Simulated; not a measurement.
# Pb2FCl2, r2SCAN: a self-consistent calculation at fixed positions

Program: an electronic-structure code (development build), plane waves with its own PAW datasets. The cell is a crystal's, with a point defect. It was generated, and needn't be a real material.

## Input

Lengths are in Å, energies in eV and positions fractional. Keys for the starting density, mixing and convergence are left out.

```yaml
crystal:
  lattice:
    - [4.093883, -0.079088, 0.001467]
    - [-0.079088, 4.170171, -0.010395]
    - [0.002586, -0.018326, 7.240254]
  atoms:
    - { symbol: Pb, position: [0.244416, 0.26089, 0.213602] }
    - { symbol: Pb, position: [0.76851, 0.719691, 0.792211] }
    - { symbol: F, position: [0.732071, 0.248441, 0.014505] }
    - { symbol: Cl, position: [0.270924, 0.247478, 0.629296] }
    - { symbol: Cl, position: [0.722538, 0.748565, 0.344326] }
kpoints:
  mp_grid: { grid: [5, 4, 3], shift: [0.5, 0.5, 0.0] }
magnetization:
  spin_polarized: false
scf:
  occupations: { method: fermi_dirac }
  lower_state_search: "off"
hamiltonian:
  pseudopotentials: { kind: paw }
  xc: r2scan
basis:
  ecutwfc: 500
```

## Result

- Free energy: -26822.5117 eV per cell, -5364.5023 eV per atom (its zero depends on the PAW datasets)
- Energy extrapolated to zero smearing: -26822.4724 eV per cell
- Valence electrons: 49
- k-points at the start of the run: 30
- Spin: not polarised

Electrons near each atom are the smooth valence density's integral over a sphere (radii in Å: Pb 1.40, F 0.96, Cl 1.28). The spheres may overlap, only waves up to 11 Å⁻¹ are summed, and the values aren't ionic charges.

| Atom | Electrons |
|---|---|
| Pb 1 | 11.75 |
| Pb 2 | 11.73 |
| F 3 | 6.70 |
| Cl 4 | 6.20 |
| Cl 5 | 6.21 |

Long-wave Fourier components of the smooth valence density, as its integral over the cell times exp(-iG·r), in electrons:

| h k l | d, Å | Re | Im |
|---|---|---|---|
| 0 0 1 | 7.240 | 4.88 | -1.35 |
| 0 1 0 | 4.168 | -2.38 | -6.30 |
| 1 0 0 | 4.092 | -0.74 | 5.98 |
| 0 0 2 | 3.620 | -11.4 | -0.82 |
| 0 1 -1 | 3.620 | 9.98 | -4.15 |
| 0 1 1 | 3.604 | -11.0 | -6.00 |
| 1 0 1 | 3.563 | -8.96 | 7.64 |
| 1 0 -1 | 3.561 | 9.92 | 5.80 |
| 1 -1 0 | 2.977 | 15.8 | -1.95 |
| 1 1 0 | 2.865 | -15.3 | 0.16 |
| 1 -1 1 | 2.757 | -2.43 | -1.09 |
| 1 -1 -1 | 2.750 | -9.12 | -0.69 |
| 0 1 -2 | 2.740 | 14.8 | -5.32 |
| 0 1 2 | 2.726 | -11.5 | -6.33 |

This state isn't known to be the ground state.
